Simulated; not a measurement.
# Ca2IP, r2SCAN: a self-consistent calculation at fixed positions

Program: an electronic-structure code (development build), plane waves with its own PAW datasets. The cell is strained, with displaced atoms. It was generated, and needn't be a real material.

## Input

Lengths are in Å, energies in eV and positions fractional. Keys for the starting density, mixing and convergence are left out.

```yaml
crystal:
  lattice:
    - [4.275015, -0.018499, -0.037554]
    - [-2.153528, 3.847682, 0.012345]
    - [-2.207296, 1.275981, 7.422241]
  atoms:
    - { symbol: Ca, position: [0.265681, 0.749058, 0.701922] }
    - { symbol: Ca, position: [0.761917, 0.230547, 0.31757] }
    - { symbol: I, position: [0.034819, 0.018807, 0.03369] }
    - { symbol: P, position: [0.511316, 0.525084, 0.513454] }
kpoints:
  mp_grid: { grid: [5, 5, 3], shift: [0.5, 0.0, 0.0] }
magnetization:
  spin_polarized: false
scf:
  occupations: { method: fermi_dirac }
  lower_state_search: "off"
hamiltonian:
  pseudopotentials: { kind: paw }
  xc: r2scan
basis:
  ecutwfc: 500
```

## Result

- Free energy: -11936.9034 eV per cell, -2984.2259 eV per atom (its zero depends on the PAW datasets)
- Energy extrapolated to zero smearing: -11936.9034 eV per cell
- Valence electrons: 42
- k-points at the start of the run: 38
- Spin: not polarised

Electrons near each atom are the smooth valence density's integral over a sphere (radii in Å: Ca 1.40, I 1.40, P 1.39). The spheres may overlap, only waves up to 11 Å⁻¹ are summed, and the values aren't ionic charges.

| Atom | Electrons |
|---|---|
| Ca 1 | 8.41 |
| Ca 2 | 8.41 |
| I 3 | 15.16 |
| P 4 | 4.56 |

Long-wave Fourier components of the smooth valence density, as the integral over the cell of the density times exp(-iG·r), in electrons:

| h k l | d, Å | Re | Im |
|---|---|---|---|
| 0 0 1 | 7.405 | 4.33 | -2.49 |
| 0 1 0 | 3.784 | 9.88 | -0.92 |
| 1 -1 -1 | 3.704 | 13.1 | 0.44 |
| 0 0 2 | 3.702 | 3.95 | -4.20 |
| 1 0 0 | 3.660 | 8.62 | -2.35 |
| 0 1 1 | 3.624 | 1.49 | -4.52 |
| 1 0 -1 | 3.546 | 2.39 | 0.25 |
| 1 -1 0 | 3.537 | 1.58 | 0.97 |
| 0 1 -1 | 3.163 | 23.2 | 2.14 |
| 1 -1 -2 | 3.127 | 20.8 | 3.63 |
| 1 0 1 | 3.067 | 21.9 | -6.18 |
| 0 1 2 | 2.900 | 13.6 | -4.93 |
| 1 0 -2 | 2.877 | 15.3 | 2.07 |
| 1 -1 1 | 2.846 | 11.8 | -3.88 |

This state isn't known to be the ground state.
